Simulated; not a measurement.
# In2Nb2O8Pt, a composed functional: a self-consistent calculation at fixed positions

Program: an electronic-structure code (development build), plane waves with its own PAW datasets. The cell is a crystal's, with a point defect. It was generated, and needn't be a real material.

## Input

Lengths are in Å, energies in eV and positions fractional. Keys for the starting density, mixing and convergence are left out.

```yaml
crystal:
  lattice:
    - [5.228389, 0.034251, -0.040785]
    - [0.038425, 5.793341, -0.022287]
    - [-0.135256, -0.019306, 4.999946]
  atoms:
    - { symbol: In, position: [0.260429, 0.306528, 0.49782] }
    - { symbol: In, position: [0.755579, 0.688479, 0.503132] }
    - { symbol: Nb, position: [0.248253, 0.820664, 0.001805] }
    - { symbol: Nb, position: [0.751667, 0.186157, 0.002742] }
    - { symbol: O, position: [0.903223, 0.380415, 0.257463] }
    - { symbol: O, position: [0.594469, 0.380792, 0.73558] }
    - { symbol: O, position: [0.098197, 0.614069, 0.73764] }
    - { symbol: O, position: [0.404572, 0.615782, 0.256595] }
    - { symbol: O, position: [0.438181, 0.102096, 0.218662] }
    - { symbol: O, position: [0.056796, 0.096832, 0.782236] }
    - { symbol: O, position: [0.555409, 0.893784, 0.784136] }
    - { symbol: O, position: [0.937613, 0.89193, 0.223151] }
    - { symbol: Pt, position: [0.757604, 0.160637, 0.518849] }
kpoints:
  mp_grid: { grid: [4, 3, 4], shift: [0.0, 0.5, 0.0] }
magnetization:
  spin_polarized: false
scf:
  occupations: { method: fermi_dirac }
  lower_state_search: "off"
hamiltonian:
  pseudopotentials: { kind: paw }
  xc: { exchange: r2scan, correlation: pbe }
basis:
  ecutwfc: 500
```

## Result

- Free energy: -37433.1896 eV per cell, -2879.4761 eV per atom (its zero depends on the PAW datasets)
- Energy extrapolated to zero smearing: -37433.1320 eV per cell
- Valence electrons: 118
- k-points at the start of the run: 26
- Spin: not polarised

Electrons near each atom are the smooth valence density's integral over a sphere (radii in Å: In 1.40, Nb 1.40, O 0.95, Pt 1.40). The spheres may overlap, only waves up to 11 Å⁻¹ are summed, and the values aren't ionic charges.

| Atom | Electrons |
|---|---|
| In 1 | 11.60 |
| In 2 | 11.56 |
| Nb 3 | 11.80 |
| Nb 4 | 12.25 |
| O 5 | 5.89 |
| O 6 | 5.94 |
| O 7 | 5.77 |
| O 8 | 5.77 |
| O 9 | 5.82 |
| O 10 | 5.86 |
| O 11 | 5.79 |
| O 12 | 5.79 |
| Pt 13 | 18.01 |

Long-wave Fourier components of the smooth valence density, as its integral over the cell times exp(-iG·r), in electrons:

| h k l | d, Å | Re | Im |
|---|---|---|---|
| 0 1 0 | 5.793 | 10.3 | -13.2 |
| 1 0 0 | 5.225 | 0.46 | 14.9 |
| 0 0 1 | 4.999 | -12.7 | 1.46 |
| 1 1 0 | 3.905 | 13.5 | 6.91 |
| 1 -1 0 | 3.855 | -12.3 | 6.17 |
| 0 1 -1 | 3.798 | 9.39 | 10.1 |
| 0 1 1 | 3.771 | 11.2 | 11.6 |
| 1 0 -1 | 3.676 | 1.26 | -12.7 |
| 1 0 1 | 3.551 | -1.81 | -12.2 |
| 1 1 -1 | 3.125 | 16.3 | -7.89 |
| 1 -1 -1 | 3.084 | -15.7 | -4.32 |
| 1 1 1 | 3.032 | 14.8 | -5.27 |
| 1 -1 1 | 3.023 | -16.9 | -6.30 |
| 0 2 0 | 2.896 | -17.4 | -9.34 |

This state isn't known to be the ground state.
